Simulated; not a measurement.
# TlBrO4, PBE: a self-consistent calculation at fixed positions

Program: an electronic-structure code (development build), plane waves with its own PAW datasets. The cell is a known structure type with other elements put in, then strained and with its atoms displaced. It was generated, and needn't be a real material.

## Input

Lengths are in Å, energies in eV and positions fractional. Keys for the starting density, mixing and convergence are left out.

```yaml
crystal:
  lattice:
    - [0.085049, 3.84261, 3.991321]
    - [3.742727, 0.134332, 3.942039]
    - [3.824406, 3.875008, 0.052652]
  atoms:
    - { symbol: Tl, position: [0.501435, 0.502688, 0.476564] }
    - { symbol: Br, position: [0.975092, 0.000945, 0.005341] }
    - { symbol: O, position: [0.13475, 0.123819, 0.119646] }
    - { symbol: O, position: [0.635395, 0.130103, 0.142799] }
    - { symbol: O, position: [0.114618, 0.135219, 0.611774] }
    - { symbol: O, position: [0.120369, 0.624428, 0.121134] }
kpoints:
  mp_grid: { grid: [4, 4, 4], shift: [0.5, 0.0, 0.5] }
magnetization:
  spin_polarized: false
scf:
  occupations: { method: fermi_dirac }
  lower_state_search: "off"
hamiltonian:
  pseudopotentials: { kind: paw }
  xc: pbe
basis:
  ecutwfc: 420
```

## Result

- Free energy: -16485.8482 eV per cell, -2747.6414 eV per atom (its zero depends on the PAW datasets)
- Energy extrapolated to zero smearing: -16485.8482 eV per cell
- Valence electrons: 44
- k-points at the start of the run: 32
- Spin: not polarised

Electrons near each atom are the smooth valence density's integral over a sphere (radii in Å: Tl 1.40, Br 1.40, O 0.95). The spheres may overlap, only waves up to 11 Å⁻¹ are summed, and the values aren't ionic charges.

| Atom | Electrons |
|---|---|
| Tl 1 | 11.09 |
| Br 2 | 9.31 |
| O 3 | 5.54 |
| O 4 | 5.90 |
| O 5 | 5.57 |
| O 6 | 5.72 |

Long-wave Fourier components of the smooth valence density, as its integral over the cell times exp(-iG·r), in electrons:

| h k l | d, Å | Re | Im |
|---|---|---|---|
| 1 1 1 | 4.519 | 2.25 | 6.53 |
| 0 0 1 | 4.439 | 1.74 | -9.46 |
| 1 0 0 | 4.381 | 2.55 | -6.45 |
| 0 1 0 | 4.309 | 1.81 | -7.63 |
| 1 1 0 | 3.939 | 12.4 | 0.21 |
| 1 0 1 | 3.788 | 12.1 | 1.39 |
| 0 1 1 | 3.738 | 11.0 | 1.01 |
| 2 1 1 | 2.767 | 8.19 | 3.71 |
| 1 1 2 | 2.722 | 7.68 | 0.09 |
| 1 0 -1 | 2.712 | 7.79 | -1.11 |
| 1 2 1 | 2.712 | 7.82 | -0.24 |
| 0 1 -1 | 2.695 | 7.85 | -0.04 |
| 1 -1 0 | 2.604 | 7.32 | 0.58 |
| 2 2 1 | 2.383 | -8.04 | 6.05 |

This state isn't known to be the ground state.
